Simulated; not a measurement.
# Zr2Au, PBE: a self-consistent calculation at fixed positions

Program: an electronic-structure code (development build), plane waves with its own PAW datasets. The cell is a known structure type with other elements put in, at an estimated volume. It was generated, and needn't be a real material.

## Input

Lengths are in Å, energies in eV and positions fractional. Keys for the starting density, mixing and convergence are left out.

```yaml
crystal:
  lattice:
    - [0.0, 3.129902, 0.0]
    - [3.129902, 0.0, 0.0]
    - [1.564951, 1.564951, -5.621452]
  atoms:
    - { symbol: Zr, position: [0.34, 0.34, 0.32] }
    - { symbol: Zr, position: [0.66, 0.66, 0.68] }
    - { symbol: Au, position: [0.0, 0.0, 0.0] }
kpoints:
  mp_grid: { grid: [6, 6, 3], shift: [0.0, 0.0, 0.0] }
magnetization:
  spin_polarized: false
scf:
  occupations: { method: fermi_dirac }
  lower_state_search: "off"
hamiltonian:
  pseudopotentials: { kind: paw }
  xc: pbe
basis:
  ecutwfc: 420
```

## Result

- Free energy: -21517.7373 eV per cell, -7172.5791 eV per atom (its zero depends on the PAW datasets)
- Energy extrapolated to zero smearing: -21517.7082 eV per cell
- Valence electrons: 43
- k-points at the start of the run: 34
- Spin: not polarised

Electrons near each atom are the smooth valence density's integral over a sphere (radii in Å: Zr 1.40, Au 1.40). The spheres may overlap, only waves up to 11 Å⁻¹ are summed, and the values aren't ionic charges.

| Atom | Electrons |
|---|---|
| Zr 1 | 10.26 |
| Zr 2 | 10.26 |
| Au 3 | 18.15 |

Long-wave Fourier components of the smooth valence density, as its integral over the cell times exp(-iG·r), in electrons:

| h k l | d, Å | Re | Im |
|---|---|---|---|
| 0 0 1 | 5.622 | 8.14 | 0.00 |
| 0 1 0 | 3.015 | 5.38 | 0.00 |
| 0 1 1 | 3.015 | 5.39 | 0.00 |
| 1 0 0 | 3.015 | 5.38 | 0.00 |
| 1 0 1 | 3.015 | 5.39 | 0.00 |
| 0 0 2 | 2.811 | 4.12 | 0.00 |
| 0 1 2 | 2.402 | 17.8 | 0.00 |
| 0 1 -1 | 2.402 | 17.8 | 0.00 |
| 1 0 2 | 2.402 | 17.8 | 0.00 |
| 1 0 -1 | 2.402 | 17.8 | 0.00 |
| 1 1 1 | 2.213 | 15.8 | 0.00 |
| 1 -1 0 | 2.213 | 15.8 | 0.00 |
| 1 1 0 | 2.059 | 4.56 | 0.00 |
| 1 1 2 | 2.059 | 4.56 | 0.00 |

This state isn't known to be the ground state.
